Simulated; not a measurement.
# Ag3IS, PBE: a self-consistent calculation at fixed positions

Program: an electronic-structure code (development build), plane waves with its own PAW datasets. The cell matches entry 2107121 of the Crystallography Open Database, at 1.016 times its volume per atom.

## Input

Lengths are in Å, energies in eV and positions fractional. Keys for the starting density, mixing and convergence are left out.

```yaml
crystal:
  lattice:
    - [4.908029, 0.0, 0.0]
    - [0.0, 4.908029, 0.0]
    - [0.0, 0.0, 4.908029]
  atoms:
    - { symbol: Ag, position: [0.515, 0.399, 0.016] }
    - { symbol: Ag, position: [0.016, 0.515, 0.399] }
    - { symbol: Ag, position: [0.399, 0.016, 0.515] }
    - { symbol: I, position: [0.0, 0.0, 0.0] }
    - { symbol: S, position: [0.536, 0.536, 0.536] }
kpoints:
  mp_grid: { grid: [4, 4, 4], shift: [0.5, 0.5, 0.5] }
magnetization:
  spin_polarized: false
scf:
  occupations: { method: fermi_dirac }
  lower_state_search: "off"
hamiltonian:
  pseudopotentials: { kind: paw }
  xc: pbe
basis:
  ecutwfc: 420
```

## Result

- Free energy: -31187.0103 eV per cell, -6237.4021 eV per atom (its zero depends on the PAW datasets)
- Energy extrapolated to zero smearing: -31187.0102 eV per cell
- Valence electrons: 80
- k-points at the start of the run: 12
- Spin: not polarised

Electrons near each atom are the smooth valence density's integral over a sphere (radii in Å: Ag 1.40, I 1.40, S 1.32). The spheres may overlap, only waves up to 11 Å⁻¹ are summed, and the values aren't ionic charges.

| Atom | Electrons |
|---|---|
| Ag 1 | 17.98 |
| Ag 2 | 17.98 |
| Ag 3 | 17.98 |
| I 4 | 15.07 |
| S 5 | 5.42 |

Long-wave Fourier components of the smooth valence density, as its integral over the cell times exp(-iG·r), in electrons:

| h k l | d, Å | Re | Im |
|---|---|---|---|
| 0 0 1 | 4.908 | -3.57 | -8.62 |
| 0 1 0 | 4.908 | -3.57 | -8.62 |
| 1 0 0 | 4.908 | -3.57 | -8.62 |
| 0 1 1 | 3.470 | 0.59 | 1.32 |
| 0 1 -1 | 3.470 | 0.75 | -18.4 |
| 1 0 1 | 3.470 | 0.59 | 1.32 |
| 1 0 -1 | 3.470 | 0.75 | 18.4 |
| 1 1 0 | 3.470 | 0.59 | 1.32 |
| 1 -1 0 | 3.470 | 0.75 | -18.4 |
| 1 1 1 | 2.834 | 40.6 | 16.9 |
| 1 1 -1 | 2.834 | 35.0 | 5.95 |
| 1 -1 1 | 2.834 | 35.0 | 5.95 |
| 1 -1 -1 | 2.834 | 35.0 | -5.95 |
| 0 0 2 | 2.454 | 33.9 | 5.34 |

This state isn't known to be the ground state.
